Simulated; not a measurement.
# Se5La5, PBE: a self-consistent calculation at fixed positions

Program: an electronic-structure code (development build), plane waves with its own PAW datasets. The cell is a slab in vacuum. It was generated, and needn't be a real material.

## Input

Lengths are in Å, energies in eV and positions fractional. Keys for the starting density, mixing and convergence are left out.

```yaml
crystal:
  lattice:
    - [5.840969, 0.0, 0.0]
    - [0.040971, 4.160248, 0.0]
    - [0.0, 0.0, 25.26375906]
  atoms:
    - { symbol: Se, position: [0.210183, 0.760383, 0.33645033] }
    - { symbol: Se, position: [0.787068, 0.22082, 0.4181028] }
    - { symbol: Se, position: [0.205683, 0.727591, 0.50675859] }
    - { symbol: Se, position: [0.71808, 0.281611, 0.58427574] }
    - { symbol: Se, position: [0.233584, 0.688541, 0.65911627] }
    - { symbol: La, position: [0.74276, 0.749936, 0.34042161] }
    - { symbol: La, position: [0.257265, 0.317493, 0.42853943] }
    - { symbol: La, position: [0.719593, 0.772437, 0.49910618] }
    - { symbol: La, position: [0.244498, 0.211758, 0.58088829] }
    - { symbol: La, position: [0.711372, 0.755027, 0.66354967] }
kpoints:
  mp_grid: { grid: [3, 4, 1], shift: [0.5, 0.5, 0.0] }
magnetization:
  spin_polarized: false
scf:
  occupations: { method: fermi_dirac }
  lower_state_search: "off"
hamiltonian:
  pseudopotentials: { kind: paw }
  xc: pbe
efield:
  axis: 3
  dipole_correction: true
basis:
  ecutwfc: 420
```

## Result

- Free energy: -58610.8020 eV per cell, -5861.0802 eV per atom (its zero depends on the PAW datasets)
- Energy extrapolated to zero smearing: -58610.6780 eV per cell
- Valence electrons: 135
- k-points at the start of the run: 6
- Spin: not polarised

Electrons near each atom are the smooth valence density's integral over a sphere (radii in Å: Se 1.40, La 1.40). The spheres may overlap, only waves up to 11 Å⁻¹ are summed, and the values aren't ionic charges.

| Atom | Electrons |
|---|---|
| Se 1 | 15.11 |
| Se 2 | 15.31 |
| Se 3 | 15.42 |
| Se 4 | 15.28 |
| Se 5 | 15.19 |
| La 6 | 8.31 |
| La 7 | 8.38 |
| La 8 | 8.36 |
| La 9 | 8.40 |
| La 10 | 8.28 |

Long-wave Fourier components of the smooth valence density, as its integral over the cell times exp(-iG·r), in electrons:

| h k l | d, Å | Re | Im |
|---|---|---|---|
| 0 0 1 | 25.264 | -102 | 1.30 |
| 0 0 2 | 12.632 | 30.6 | -2.30 |
| 0 0 3 | 8.421 | 21.9 | 2.56 |
| 0 0 4 | 6.316 | -25.5 | -1.64 |
| 1 0 0 | 5.841 | 5.54 | -6.85 |
| 1 0 1 | 5.691 | -3.15 | -3.20 |
| 1 0 -1 | 5.691 | -5.13 | 8.27 |
| 1 0 2 | 5.301 | -1.21 | 12.5 |
| 1 0 -2 | 5.301 | 3.77 | -2.45 |
| 0 0 5 | 5.053 | -1.14 | -0.14 |
| 1 0 3 | 4.799 | 3.96 | -10.1 |
| 1 0 -3 | 4.799 | -3.24 | -0.31 |
| 1 0 4 | 4.288 | -2.33 | -5.71 |
| 1 0 -4 | 4.288 | 3.60 | -7.81 |

This state isn't known to be the ground state.
